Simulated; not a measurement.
# SeCs2Cl6, a composed functional: a self-consistent calculation at fixed positions

Program: an electronic-structure code (development build), plane waves with its own PAW datasets. The cell matches entry 1010187 of the Crystallography Open Database, at 1.039 times its volume per atom.

## Input

Lengths are in Å, energies in eV and positions fractional. Keys for the starting density, mixing and convergence are left out.

```yaml
crystal:
  lattice:
    - [0.0, 5.195262, 5.195262]
    - [5.195262, 0.0, 5.195262]
    - [5.195262, 5.195262, 0.0]
  atoms:
    - { symbol: Se, position: [0.0, 0.0, 0.0] }
    - { symbol: Cs, position: [0.25, 0.25, 0.25] }
    - { symbol: Cs, position: [0.75, 0.75, 0.75] }
    - { symbol: Cl, position: [0.765, 0.235, 0.235] }
    - { symbol: Cl, position: [0.235, 0.765, 0.235] }
    - { symbol: Cl, position: [0.235, 0.765, 0.765] }
    - { symbol: Cl, position: [0.765, 0.235, 0.765] }
    - { symbol: Cl, position: [0.235, 0.235, 0.765] }
    - { symbol: Cl, position: [0.765, 0.765, 0.235] }
kpoints:
  mp_grid: { grid: [3, 3, 3], shift: [0.0, 0.0, 0.0] }
magnetization:
  spin_polarized: false
scf:
  occupations: { method: fermi_dirac }
  lower_state_search: "off"
hamiltonian:
  pseudopotentials: { kind: paw }
  xc: { exchange: b88, correlation: pbe }
basis:
  ecutwfc: 420
```

## Result

- Free energy: -23378.2246 eV per cell, -2597.5805 eV per atom (its zero depends on the PAW datasets)
- Energy extrapolated to zero smearing: -23378.2246 eV per cell
- Valence electrons: 76
- k-points at the start of the run: 4
- Spin: not polarised

Electrons near each atom are the smooth valence density's integral over a sphere (radii in Å: Se 1.40, Cs 1.40, Cl 1.28). The spheres may overlap, only waves up to 11 Å⁻¹ are summed, and the values aren't ionic charges.

| Atom | Electrons |
|---|---|
| Se 1 | 14.73 |
| Cs 2 | 6.69 |
| Cs 3 | 6.69 |
| Cl 4 | 6.17 |
| Cl 5 | 6.17 |
| Cl 6 | 6.17 |
| Cl 7 | 6.17 |
| Cl 8 | 6.17 |
| Cl 9 | 6.17 |

Long-wave Fourier components of the smooth valence density, as its integral over the cell times exp(-iG·r), in electrons:

| h k l | d, Å | Re | Im |
|---|---|---|---|
| 0 0 1 | 5.999 | 17.4 | 0.00 |
| 0 1 0 | 5.999 | 17.4 | 0.00 |
| 1 0 0 | 5.999 | 17.4 | 0.00 |
| 1 1 1 | 5.999 | 17.4 | 0.00 |
| 0 1 1 | 5.195 | 12.9 | 0.00 |
| 1 0 1 | 5.195 | 12.9 | 0.00 |
| 1 1 0 | 5.195 | 12.9 | 0.00 |
| 0 1 -1 | 3.674 | 11.6 | 0.00 |
| 1 0 -1 | 3.674 | 11.6 | 0.00 |
| 1 1 2 | 3.674 | 11.6 | 0.00 |
| 1 2 1 | 3.674 | 11.6 | 0.00 |
| 1 -1 0 | 3.674 | 11.6 | 0.00 |
| 2 1 1 | 3.674 | 11.6 | 0.00 |
| 0 1 2 | 3.133 | 10.2 | 0.00 |

This state isn't known to be the ground state.
